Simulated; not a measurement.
# LaH4, PBEsol: a self-consistent calculation at fixed positions

Program: an electronic-structure code (development build), plane waves with its own PAW datasets. The system is an isolated atom, molecule or cluster in a periodic box.

## Input

Lengths are in Å, energies in eV and positions fractional. Keys for the starting density, mixing and convergence are left out.

```yaml
crystal:
  lattice:
    - [14.491763, 0.0, 0.0]
    - [0.0, 13.769033, 0.0]
    - [0.0, 0.0, 14.752117]
  atoms:
    - { symbol: La, position: [0.494531512, 0.503467852, 0.499005443] }
    - { symbol: H, position: [0.615333916, 0.42512268, 0.57198047] }
    - { symbol: H, position: [0.520439367, 0.404857026, 0.37787727] }
    - { symbol: H, position: [0.384666084, 0.574658522, 0.424571616] }
    - { symbol: H, position: [0.475879403, 0.595142974, 0.62212273] }
kpoints:
  mp_grid: { grid: [1, 1, 1], shift: [0.0, 0.0, 0.0] }
magnetization:
  spin_polarized: false
scf:
  occupations: { method: fermi_dirac, width: 0.0231 }
  lower_state_search: "off"
hamiltonian:
  pseudopotentials: { kind: paw }
  xc: pbesol
total_charge: 1
basis:
  ecutwfc: 420
```

## Result

- Free energy: -6211.8607 eV per cell, -1242.3721 eV per atom (its zero depends on the PAW datasets)
- Energy extrapolated to zero smearing: -6211.8289 eV per cell
- Valence electrons: 14
- k-points at the start of the run: 1
- Spin: not polarised

Electrons near each atom are the smooth valence density's integral over a sphere (radii in Å: La 1.40, H 0.66). The spheres may overlap, only waves up to 11 Å⁻¹ are summed, and the values aren't ionic charges.

| Atom | Electrons |
|---|---|
| La 1 | 8.11 |
| H 2 | 0.51 |
| H 3 | 0.52 |
| H 4 | 0.55 |
| H 5 | 0.54 |

Long-wave Fourier components of the smooth valence density, as its integral over the cell times exp(-iG·r), in electrons:

| h k l | d, Å | Re | Im |
|---|---|---|---|
| 0 0 1 | 14.752 | -12.7 | -0.08 |
| 1 0 0 | 14.492 | -13.0 | -0.35 |
| 0 1 0 | 13.769 | -12.9 | 0.21 |
| 1 0 1 | 10.338 | 11.4 | 0.40 |
| 1 0 -1 | 10.338 | 12.3 | 0.25 |
| 0 1 1 | 10.066 | 11.4 | -0.12 |
| 0 1 -1 | 10.066 | 12.2 | -0.28 |
| 1 1 0 | 9.982 | 12.8 | 0.14 |
| 1 -1 0 | 9.982 | 11.1 | 0.53 |
| 1 1 1 | 8.267 | -10.8 | -0.20 |
| 1 1 -1 | 8.267 | -12.6 | -0.05 |
| 1 -1 1 | 8.267 | -10.3 | -0.56 |
| 1 -1 -1 | 8.267 | -10.1 | -0.42 |
| 0 0 2 | 7.376 | 9.56 | 0.14 |

This state isn't known to be the ground state.
